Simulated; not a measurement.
# HoSi2Mn2, r2SCAN: a self-consistent calculation at fixed positions

Program: an electronic-structure code (development build), plane waves with its own PAW datasets. The cell is disordered. It was generated, and needn't be a real material.

## Input

Lengths are in Å, energies in eV and positions fractional. Keys for the starting density, mixing and convergence are left out.

```yaml
crystal:
  lattice:
    - [4.338055, 0.009, 0.296566]
    - [-0.568626, 4.349213, -0.758491]
    - [0.497156, 0.206447, 4.556404]
  atoms:
    - { symbol: Ho, position: [0.050459, 0.498353, 0.046042] }
    - { symbol: Si, position: [0.694357, 0.801704, 0.516959] }
    - { symbol: Si, position: [0.735845, 0.316985, 0.573706] }
    - { symbol: Mn, position: [0.498352, 0.044861, 0.00505] }
    - { symbol: Mn, position: [0.221597, 0.040373, 0.550587] }
kpoints:
  mp_grid: { grid: [4, 4, 4], shift: [0.5, 0.5, 0.0] }
magnetization:
  spin_polarized: false
scf:
  occupations: { method: gaussian, width: 0.132 }
  lower_state_search: standard
hamiltonian:
  pseudopotentials: { kind: paw }
  xc: r2scan
basis:
  ecutwfc: 500
```

## Result

- Free energy: -20411.1952 eV per cell, -4082.2390 eV per atom (its zero depends on the PAW datasets)
- Energy extrapolated to zero smearing: -20411.1161 eV per cell
- Valence electrons: 59
- k-points at the start of the run: 32
- Spin: not polarised

Electrons near each atom are the smooth valence density's integral over a sphere (radii in Å: Ho 1.40, Si 1.40, Mn 1.40). The spheres may overlap, only waves up to 11 Å⁻¹ are summed, and the values aren't ionic charges.

| Atom | Electrons |
|---|---|
| Ho 1 | 19.03 |
| Si 2 | 3.84 |
| Si 3 | 3.87 |
| Mn 4 | 14.52 |
| Mn 5 | 14.73 |

Long-wave Fourier components of the smooth valence density, as the integral over the cell of the density times exp(-iG·r), in electrons:

| h k l | d, Å | Re | Im |
|---|---|---|---|
| 0 0 1 | 4.485 | 12.3 | 0.03 |
| 0 1 0 | 4.379 | 7.27 | -6.73 |
| 1 0 0 | 4.252 | 4.53 | -13.3 |
| 1 0 1 | 3.366 | 2.18 | 0.13 |
| 0 1 -1 | 3.336 | -14.6 | -7.77 |
| 1 -1 0 | 3.243 | -19.5 | -8.37 |
| 0 1 1 | 2.963 | -11.3 | 5.83 |
| 1 -1 1 | 2.936 | -21.9 | 14.7 |
| 1 1 0 | 2.888 | -23.1 | -3.81 |
| 1 0 -1 | 2.865 | -0.93 | 6.58 |
| 1 1 1 | 2.463 | -14.6 | 17.7 |
| 1 -1 -1 | 2.400 | -25.7 | 4.19 |
| 1 1 -1 | 2.395 | -21.9 | 10.9 |
| 0 0 2 | 2.243 | 24.3 | -11.4 |

This state isn't known to be the ground state. Spin polarisation was switched off, and a magnetic state may lie much lower.
